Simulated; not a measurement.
# InHg, r2SCAN: a self-consistent calculation at fixed positions

Program: an electronic-structure code (development build), plane waves with its own PAW datasets. The cell is a known structure type with other elements put in, then strained and with its atoms displaced. It was generated, and needn't be a real material.

## Input

Lengths are in Å, energies in eV and positions fractional. Keys for the starting density, mixing and convergence are left out.

```yaml
crystal:
  lattice:
    - [3.552094, 0.001765, -0.004459]
    - [0.001765, 3.601987, 0.008752]
    - [-0.004459, 0.008752, 3.579149]
  atoms:
    - { symbol: In, position: [0.066975, 0.932428, 0.870406] }
    - { symbol: Hg, position: [0.58925, 0.580262, 0.520559] }
kpoints:
  mp_grid: { grid: [5, 5, 5], shift: [0.0, 0.0, 0.0] }
magnetization:
  spin_polarized: false
scf:
  occupations: { method: cold, width: 0.2626 }
  lower_state_search: "off"
hamiltonian:
  pseudopotentials: { kind: paw }
  xc: r2scan
basis:
  ecutwfc: 500
```

## Result

- Free energy: -19438.5394 eV per cell, -9719.2697 eV per atom (its zero depends on the PAW datasets)
- Energy extrapolated to zero smearing: -19438.5401 eV per cell
- Valence electrons: 33
- k-points at the start of the run: 63
- Spin: not polarised

Electrons near each atom are the smooth valence density's integral over a sphere (radii in Å: In 1.40, Hg 1.40). The spheres may overlap, only waves up to 11 Å⁻¹ are summed, and the values aren't ionic charges.

| Atom | Electrons |
|---|---|
| In 1 | 11.61 |
| Hg 2 | 18.81 |

Long-wave Fourier components of the smooth valence density, as the integral over the cell of the density times exp(-iG·r), in electrons:

| h k l | d, Å | Re | Im |
|---|---|---|---|
| 0 1 0 | 3.602 | -4.57 | 10.5 |
| 0 0 1 | 3.579 | -8.16 | 8.14 |
| 1 0 0 | 3.552 | -4.12 | 4.01 |
| 0 1 1 | 2.545 | 10.7 | -0.30 |
| 0 1 -1 | 2.533 | 15.8 | -6.32 |
| 1 1 0 | 2.530 | 11.5 | -9.26 |
| 1 -1 0 | 2.528 | 14.8 | -5.34 |
| 1 0 -1 | 2.524 | 11.7 | -10.4 |
| 1 0 1 | 2.518 | 14.0 | -4.30 |
| 1 -1 -1 | 2.070 | -8.57 | -5.59 |
| 1 1 1 | 2.068 | 0.44 | 11.2 |
| 1 1 -1 | 2.065 | -1.39 | 2.94 |
| 1 -1 1 | 2.060 | -3.00 | 1.34 |
| 0 2 0 | 1.801 | 6.05 | -2.42 |

This state isn't known to be the ground state.
